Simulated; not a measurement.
# F6Be3S, PBE: a self-consistent calculation at fixed positions

Program: an electronic-structure code (development build), plane waves with its own PAW datasets. The cell is a crystal's, with a point defect. It was generated, and needn't be a real material.

## Input

Lengths are in Å, energies in eV and positions fractional. Keys for the starting density, mixing and convergence are left out.

```yaml
crystal:
  lattice:
    - [2.624069, 4.516045, -0.102724]
    - [-2.567708, 4.483505, -0.056331]
    - [-0.050783, -0.100521, 5.450883]
  atoms:
    - { symbol: F, position: [0.390192, 0.874013, 0.176716] }
    - { symbol: F, position: [0.709255, 0.413744, 0.551933] }
    - { symbol: F, position: [0.78582, 0.744951, 0.862485] }
    - { symbol: F, position: [0.301188, 0.146757, 0.741317] }
    - { symbol: F, position: [0.155177, 0.585149, 0.431977] }
    - { symbol: F, position: [0.570446, 0.268917, 0.073734] }
    - { symbol: Be, position: [0.495626, 0.519912, 0.30276] }
    - { symbol: Be, position: [0.045068, 0.43471, 0.668243] }
    - { symbol: Be, position: [0.522971, 0.024161, 0.958256] }
    - { symbol: S, position: [0.088186, 0.930512, 0.59907] }
kpoints:
  mp_grid: { grid: [4, 4, 4], shift: [0.0, 0.0, 0.5] }
magnetization:
  spin_polarized: false
scf:
  occupations: { method: fermi_dirac }
  lower_state_search: "off"
hamiltonian:
  pseudopotentials: { kind: paw }
  xc: pbe
basis:
  ecutwfc: 420
```

## Result

- Free energy: -6034.5605 eV per cell, -603.4560 eV per atom (its zero depends on the PAW datasets)
- Energy extrapolated to zero smearing: -6034.5515 eV per cell
- Valence electrons: 54
- k-points at the start of the run: 32
- Spin: not polarised

Electrons near each atom are the smooth valence density's integral over a sphere (radii in Å: F 0.96, Be 1.31, S 1.32). The spheres may overlap, only waves up to 11 Å⁻¹ are summed, and the values aren't ionic charges.

| Atom | Electrons |
|---|---|
| F 1 | 6.72 |
| F 2 | 6.74 |
| F 3 | 6.78 |
| F 4 | 6.87 |
| F 5 | 6.75 |
| F 6 | 6.79 |
| Be 7 | 3.08 |
| Be 8 | 3.53 |
| Be 9 | 5.40 |
| S 10 | 5.40 |

Long-wave Fourier components of the smooth valence density, as its integral over the cell times exp(-iG·r), in electrons:

| h k l | d, Å | Re | Im |
|---|---|---|---|
| 0 0 1 | 5.448 | -3.03 | 5.04 |
| 1 0 0 | 4.519 | -6.80 | -2.45 |
| 1 1 0 | 4.497 | -1.76 | -0.42 |
| 0 1 0 | 4.473 | -0.31 | 1.07 |
| 1 0 -1 | 3.537 | -6.44 | -1.00 |
| 1 1 -1 | 3.531 | -9.43 | 10.5 |
| 0 1 -1 | 3.461 | 5.92 | -2.36 |
| 0 1 1 | 3.453 | 11.5 | 2.16 |
| 1 0 1 | 3.422 | -13.8 | 11.0 |
| 1 1 1 | 3.409 | -5.78 | -6.44 |
| 0 0 2 | 2.724 | 2.16 | -4.83 |
| 2 1 0 | 2.610 | -1.53 | 8.04 |
| 1 -1 0 | 2.595 | -3.90 | -13.7 |
| 1 2 0 | 2.583 | -3.01 | -11.4 |

This state isn't known to be the ground state.
